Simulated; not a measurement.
# HfPd, r2SCAN: a self-consistent calculation at fixed positions

Program: an electronic-structure code (development build), plane waves with its own PAW datasets. The cell is a known structure type with other elements put in, then strained and with its atoms displaced. It was generated, and needn't be a real material.

## Input

Lengths are in Å, energies in eV and positions fractional. Keys for the starting density, mixing and convergence are left out.

```yaml
crystal:
  lattice:
    - [3.124101, -0.005477, -0.006667]
    - [-0.005477, 3.096819, -0.001822]
    - [-0.008307, -0.002271, 3.860514]
  atoms:
    - { symbol: Hf, position: [0.014814, 0.989011, 0.992216] }
    - { symbol: Pd, position: [0.468465, 0.518053, 0.483466] }
kpoints:
  mp_grid: { grid: [6, 6, 5], shift: [0.5, 0.0, 0.0] }
magnetization:
  spin_polarized: false
scf:
  occupations: { method: fermi_dirac, width: 0.0622 }
  lower_state_search: "off"
hamiltonian:
  pseudopotentials: { kind: paw }
  xc: r2scan
basis:
  ecutwfc: 500
```

## Result

- Free energy: -22719.8410 eV per cell, -11359.9205 eV per atom (its zero depends on the PAW datasets)
- Energy extrapolated to zero smearing: -22719.8248 eV per cell
- Valence electrons: 44
- k-points at the start of the run: 90
- Spin: not polarised

Electrons near each atom are the smooth valence density's integral over a sphere (radii in Å: Hf 1.40, Pd 1.40). The spheres may overlap, only waves up to 11 Å⁻¹ are summed, and the values aren't ionic charges.

| Atom | Electrons |
|---|---|
| Hf 1 | 23.92 |
| Pd 2 | 17.42 |

Long-wave Fourier components of the smooth valence density, as the integral over the cell of the density times exp(-iG·r), in electrons:

| h k l | d, Å | Re | Im |
|---|---|---|---|
| 0 0 1 | 3.861 | 6.29 | -0.45 |
| 1 0 0 | 3.124 | 5.87 | -4.05 |
| 0 1 0 | 3.097 | 5.75 | 2.59 |
| 1 0 -1 | 2.434 | 24.1 | -1.19 |
| 1 0 1 | 2.423 | 23.8 | 2.17 |
| 0 1 -1 | 2.417 | 23.9 | -1.74 |
| 0 1 1 | 2.414 | 24.0 | 1.64 |
| 1 -1 0 | 2.203 | 21.3 | 0.42 |
| 1 1 0 | 2.196 | 21.8 | 0.39 |
| 0 0 2 | 1.930 | 18.4 | 2.58 |
| 1 -1 -1 | 1.915 | 4.62 | -3.83 |
| 1 -1 1 | 1.912 | 5.23 | -4.04 |
| 1 1 -1 | 1.912 | 4.69 | -0.71 |
| 1 1 1 | 1.905 | 4.83 | -0.98 |

This state isn't known to be the ground state.
